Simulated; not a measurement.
# I6C2H2, PBE: a self-consistent calculation at fixed positions

Program: an electronic-structure code (development build), plane waves with its own PAW datasets. The cell matches entry 5900001 of the Crystallography Open Database, at 1.032 times its volume per atom.

## Input

Lengths are in Å, energies in eV and positions fractional. Keys for the starting density, mixing and convergence are left out.

```yaml
crystal:
  lattice:
    - [3.450833, 5.977015, 0.0]
    - [-3.450833, 5.977015, 0.0]
    - [0.0, 0.0, 7.609012]
  atoms:
    - { symbol: I, position: [0.356, 0.688, 0.0] }
    - { symbol: I, position: [0.312, 0.044, 0.5] }
    - { symbol: I, position: [0.956, 0.356, 0.0] }
    - { symbol: I, position: [0.644, 0.312, 0.5] }
    - { symbol: I, position: [0.688, 0.956, 0.0] }
    - { symbol: I, position: [0.044, 0.644, 0.5] }
    - { symbol: C, position: [0.66667, 0.66666, 0.096] }
    - { symbol: C, position: [0.33334, 0.33333, 0.596] }
    - { symbol: H, position: [0.66667, 0.66666, 0.239] }
    - { symbol: H, position: [0.33334, 0.33333, 0.739] }
kpoints:
  mp_grid: { grid: [3, 3, 3], shift: [0.0, 0.0, 0.0] }
magnetization:
  spin_polarized: false
scf:
  occupations: { method: fermi_dirac }
  lower_state_search: "off"
hamiltonian:
  pseudopotentials: { kind: paw }
  xc: pbe
basis:
  ecutwfc: 420
```

## Result

- Free energy: -45607.8391 eV per cell, -4560.7839 eV per atom (its zero depends on the PAW datasets)
- Energy extrapolated to zero smearing: -45607.8390 eV per cell
- Valence electrons: 112
- k-points at the start of the run: 6
- Spin: not polarised

Electrons near each atom are the smooth valence density's integral over a sphere (radii in Å: I 1.40, C 1.06, H 0.66). The spheres may overlap, only waves up to 11 Å⁻¹ are summed, and the values aren't ionic charges.

| Atom | Electrons |
|---|---|
| I 1 | 15.07 |
| I 2 | 15.07 |
| I 3 | 15.07 |
| I 4 | 15.07 |
| I 5 | 15.07 |
| I 6 | 15.07 |
| C 7 | 3.83 |
| C 8 | 3.83 |
| H 9 | 0.86 |
| H 10 | 0.86 |

Long-wave Fourier components of the smooth valence density, as its integral over the cell times exp(-iG·r), in electrons:

| h k l | d, Å | Re | Im |
|---|---|---|---|
| 0 1 0 | 5.977 | -5.29 | 0.00 |
| 1 1 0 | 5.977 | -5.29 | 0.00 |
| 1 0 0 | 5.977 | -5.29 | 0.00 |
| 0 1 1 | 4.700 | 4.27 | 15.5 |
| 0 1 -1 | 4.700 | -4.27 | 15.5 |
| 1 1 1 | 4.700 | -4.27 | -15.5 |
| 1 1 -1 | 4.700 | 4.27 | -15.5 |
| 1 0 1 | 4.700 | 4.27 | 15.5 |
| 1 0 -1 | 4.700 | -4.27 | 15.5 |
| 0 0 2 | 3.804 | 72.1 | -5.66 |
| 1 2 0 | 3.451 | -25.4 | 0.00 |
| 1 -1 0 | 3.451 | -25.4 | 0.00 |
| 2 1 0 | 3.451 | -25.4 | 0.00 |
| 0 1 2 | 3.209 | -0.98 | 2.23 |

This state isn't known to be the ground state.
